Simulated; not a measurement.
# Lu4Si4Mn4, r2SCAN: a self-consistent calculation at fixed positions

Program: an electronic-structure code (development build), plane waves with its own PAW datasets. The cell is strained, with displaced atoms. It was generated, and needn't be a real material.

## Input

Lengths are in Å, energies in eV and positions fractional. Keys for the starting density, mixing and convergence are left out.

```yaml
crystal:
  lattice:
    - [6.795216, -0.072226, -0.033195]
    - [-0.041959, 3.920346, -0.001082]
    - [-0.038155, -0.00214, 7.740411]
  atoms:
    - { symbol: Lu, position: [0.03581, 0.216579, 0.652443] }
    - { symbol: Lu, position: [0.460896, 0.810561, 0.170518] }
    - { symbol: Lu, position: [0.486437, 0.317173, 0.835592] }
    - { symbol: Lu, position: [0.959682, 0.71592, 0.308198] }
    - { symbol: Si, position: [0.219659, 0.253783, 0.361593] }
    - { symbol: Si, position: [0.210284, 0.77484, 0.883235] }
    - { symbol: Si, position: [0.784265, 0.299908, 0.136159] }
    - { symbol: Si, position: [0.725428, 0.729473, 0.634888] }
    - { symbol: Mn, position: [0.126273, 0.242905, 0.078393] }
    - { symbol: Mn, position: [0.369139, 0.788026, 0.542981] }
    - { symbol: Mn, position: [0.641445, 0.229877, 0.423732] }
    - { symbol: Mn, position: [0.886029, 0.729212, 0.968763] }
kpoints:
  mp_grid: { grid: [3, 5, 3], shift: [0.5, 0.5, 0.0] }
magnetization:
  spin_polarized: false
scf:
  occupations: { method: gaussian, width: 0.2755 }
  lower_state_search: "off"
hamiltonian:
  pseudopotentials: { kind: paw }
  xc: r2scan
basis:
  ecutwfc: 500
```

## Result

- Free energy: -77147.5848 eV per cell, -6428.9654 eV per atom (its zero depends on the PAW datasets)
- Energy extrapolated to zero smearing: -77147.3305 eV per cell
- Valence electrons: 176
- k-points at the start of the run: 23
- Spin: not polarised

Electrons near each atom are the smooth valence density's integral over a sphere (radii in Å: Lu 1.40, Si 1.40, Mn 1.40). The spheres may overlap, only waves up to 11 Å⁻¹ are summed, and the values aren't ionic charges.

| Atom | Electrons |
|---|---|
| Lu 1 | 23.00 |
| Lu 2 | 23.00 |
| Lu 3 | 22.97 |
| Lu 4 | 23.29 |
| Si 5 | 3.77 |
| Si 6 | 3.73 |
| Si 7 | 3.91 |
| Si 8 | 3.42 |
| Mn 9 | 14.88 |
| Mn 10 | 14.44 |
| Mn 11 | 14.47 |
| Mn 12 | 14.76 |

Long-wave Fourier components of the smooth valence density, as the integral over the cell of the density times exp(-iG·r), in electrons:

| h k l | d, Å | Re | Im |
|---|---|---|---|
| 0 0 1 | 7.740 | 1.82 | -10.2 |
| 1 0 0 | 6.794 | 3.13 | -7.03 |
| 1 0 -1 | 5.131 | -12.9 | 1.69 |
| 1 0 1 | 5.081 | 0.85 | -6.57 |
| 0 1 0 | 3.920 | 1.87 | 0.09 |
| 0 0 2 | 3.870 | -6.98 | -6.36 |
| 0 1 -1 | 3.498 | -47.7 | 9.98 |
| 0 1 1 | 3.496 | 35.0 | -1.63 |
| 1 -1 0 | 3.427 | 1.95 | -5.65 |
| 2 0 0 | 3.397 | 59.7 | 11.8 |
| 1 0 -2 | 3.377 | 24.9 | 11.8 |
| 1 1 0 | 3.364 | -7.26 | -6.22 |
| 1 0 2 | 3.349 | -23.6 | -9.52 |
| 1 -1 -1 | 3.139 | 23.9 | -28.3 |

This state isn't known to be the ground state. Spin polarisation was switched off, and a magnetic state may lie much lower.
